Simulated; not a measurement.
# As4BH11, BLYP: a self-consistent calculation at fixed positions

Program: an electronic-structure code (development build), plane waves with its own PAW datasets. The cell is a crystal's, with a point defect. It was generated, and needn't be a real material.

## Input

Lengths are in Å, energies in eV and positions fractional. Keys for the starting density, mixing and convergence are left out.

```yaml
crystal:
  lattice:
    - [6.267207, -0.037292, 0.045957]
    - [-0.037292, 6.249586, 0.034585]
    - [0.045957, 0.034585, 6.311879]
  atoms:
    - { symbol: As, position: [0.250624, 0.251015, 0.250155] }
    - { symbol: As, position: [0.254545, 0.751083, 0.747984] }
    - { symbol: As, position: [0.753834, 0.742464, 0.25005] }
    - { symbol: As, position: [0.754034, 0.247138, 0.750768] }
    - { symbol: B, position: [0.186377, 0.49826, 6.0e-06] }
    - { symbol: H, position: [0.000402, 0.684661, 0.497868] }
    - { symbol: H, position: [0.814479, 0.501704, 0.003821] }
    - { symbol: H, position: [0.996915, 0.313068, 0.507643] }
    - { symbol: H, position: [0.004639, 0.18864, 0.500833] }
    - { symbol: H, position: [0.50425, 0.998223, 0.68277] }
    - { symbol: H, position: [0.004944, 0.81807, 0.502378] }
    - { symbol: H, position: [0.4996, 0.997735, 0.314819] }
    - { symbol: H, position: [0.315669, 0.506139, 0.995876] }
    - { symbol: H, position: [0.493936, 0.997679, 0.181888] }
    - { symbol: H, position: [0.677766, 0.494744, 0.9954] }
    - { symbol: H, position: [0.498393, 0.994283, 0.811429] }
kpoints:
  mp_grid: { grid: [3, 3, 3], shift: [0.5, 0.5, 0.5] }
magnetization:
  spin_polarized: false
scf:
  occupations: { method: cold, width: 0.0132 }
  lower_state_search: "off"
hamiltonian:
  pseudopotentials: { kind: paw }
  xc: blyp
basis:
  ecutwfc: 420
```

## Result

- Free energy: -19780.8259 eV per cell, -1236.3016 eV per atom (its zero depends on the PAW datasets)
- Energy extrapolated to zero smearing: -19780.8259 eV per cell
- Valence electrons: 74
- k-points at the start of the run: 14
- Spin: not polarised

Electrons near each atom are the smooth valence density's integral over a sphere (radii in Å: As 1.40, B 1.15, H 0.66). The spheres may overlap, only waves up to 11 Å⁻¹ are summed, and the values aren't ionic charges.

| Atom | Electrons |
|---|---|
| As 1 | 13.70 |
| As 2 | 13.70 |
| As 3 | 13.56 |
| As 4 | 13.59 |
| B 5 | 3.08 |
| H 6 | 0.71 |
| H 7 | 0.68 |
| H 8 | 0.75 |
| H 9 | 0.75 |
| H 10 | 0.73 |
| H 11 | 0.71 |
| H 12 | 0.71 |
| H 13 | 1.18 |
| H 14 | 0.71 |
| H 15 | 0.69 |
| H 16 | 0.73 |

Long-wave Fourier components of the smooth valence density, as its integral over the cell times exp(-iG·r), in electrons:

| h k l | d, Å | Re | Im |
|---|---|---|---|
| 0 0 1 | 6.311 | 1.58 | 0.08 |
| 1 0 0 | 6.266 | 0.86 | -1.62 |
| 0 1 0 | 6.249 | -2.11 | 0.01 |
| 1 0 1 | 4.480 | -2.46 | -1.33 |
| 0 1 1 | 4.465 | -4.33 | 0.74 |
| 1 -1 0 | 4.452 | -3.44 | 1.30 |
| 0 1 -1 | 4.416 | -4.28 | -1.12 |
| 1 0 -1 | 4.414 | -2.36 | -0.78 |
| 1 1 0 | 4.398 | -3.30 | 0.50 |
| 1 -1 1 | 3.642 | -1.86 | -43.5 |
| 1 1 1 | 3.640 | -0.10 | 45.7 |
| 1 -1 -1 | 3.634 | 1.29 | 45.6 |
| 1 1 -1 | 3.578 | -0.72 | -43.2 |
| 0 0 2 | 3.155 | -36.9 | -0.22 |

This state isn't known to be the ground state.
